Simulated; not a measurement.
# Os2Ir6, PBE: a self-consistent calculation at fixed positions

Program: an electronic-structure code (development build), plane waves with its own PAW datasets. The cell is a known structure type with other elements put in, at an estimated volume. It was generated, and needn't be a real material.

## Input

Lengths are in Å, energies in eV and positions fractional. Keys for the starting density, mixing and convergence are left out.

```yaml
crystal:
  lattice:
    - [4.910155, 0.0, 0.0]
    - [0.0, 4.910155, 0.0]
    - [0.0, 0.0, 4.910155]
  atoms:
    - { symbol: Os, position: [0.0, 0.0, 0.0] }
    - { symbol: Os, position: [0.5, 0.5, 0.5] }
    - { symbol: Ir, position: [0.25, 0.0, 0.5] }
    - { symbol: Ir, position: [0.5, 0.75, 0.0] }
    - { symbol: Ir, position: [0.75, 0.0, 0.5] }
    - { symbol: Ir, position: [0.5, 0.25, 0.0] }
    - { symbol: Ir, position: [0.0, 0.5, 0.75] }
    - { symbol: Ir, position: [0.0, 0.5, 0.25] }
kpoints:
  mp_grid: { grid: [4, 4, 4], shift: [0.0, 0.0, 0.0] }
magnetization:
  spin_polarized: false
scf:
  occupations: { method: fermi_dirac }
  lower_state_search: "off"
hamiltonian:
  pseudopotentials: { kind: paw }
  xc: pbe
basis:
  ecutwfc: 420
```

## Result

- Free energy: -94377.0285 eV per cell, -11797.1286 eV per atom (its zero depends on the PAW datasets)
- Energy extrapolated to zero smearing: -94376.8936 eV per cell
- Valence electrons: 134
- k-points at the start of the run: 10
- Spin: not polarised

Electrons near each atom are the smooth valence density's integral over a sphere (radii in Å: Os 1.40, Ir 1.40). The spheres may overlap, only waves up to 11 Å⁻¹ are summed, and the values aren't ionic charges.

| Atom | Electrons |
|---|---|
| Os 1 | 14.92 |
| Os 2 | 14.92 |
| Ir 3 | 16.20 |
| Ir 4 | 16.20 |
| Ir 5 | 16.20 |
| Ir 6 | 16.20 |
| Ir 7 | 16.20 |
| Ir 8 | 16.20 |

Long-wave Fourier components of the smooth valence density, as its integral over the cell times exp(-iG·r), in electrons:

| h k l | d, Å | Re | Im |
|---|---|---|---|
| 0 1 1 | 3.472 | -1.87 | 0.00 |
| 0 1 -1 | 3.472 | -1.87 | 0.00 |
| 1 0 1 | 3.472 | -1.87 | 0.00 |
| 1 0 -1 | 3.472 | -1.87 | 0.00 |
| 1 1 0 | 3.472 | -1.87 | 0.00 |
| 1 -1 0 | 3.472 | -1.87 | 0.00 |
| 0 0 2 | 2.455 | 29.7 | 0.00 |
| 0 2 0 | 2.455 | 29.7 | 0.00 |
| 2 0 0 | 2.455 | 29.7 | 0.00 |
| 0 1 2 | 2.196 | 26.7 | 0.00 |
| 0 1 -2 | 2.196 | 26.7 | 0.00 |
| 0 2 1 | 2.196 | -26.7 | 0.00 |
| 0 2 -1 | 2.196 | -26.7 | 0.00 |
| 1 0 2 | 2.196 | -26.7 | 0.00 |

This state isn't known to be the ground state.
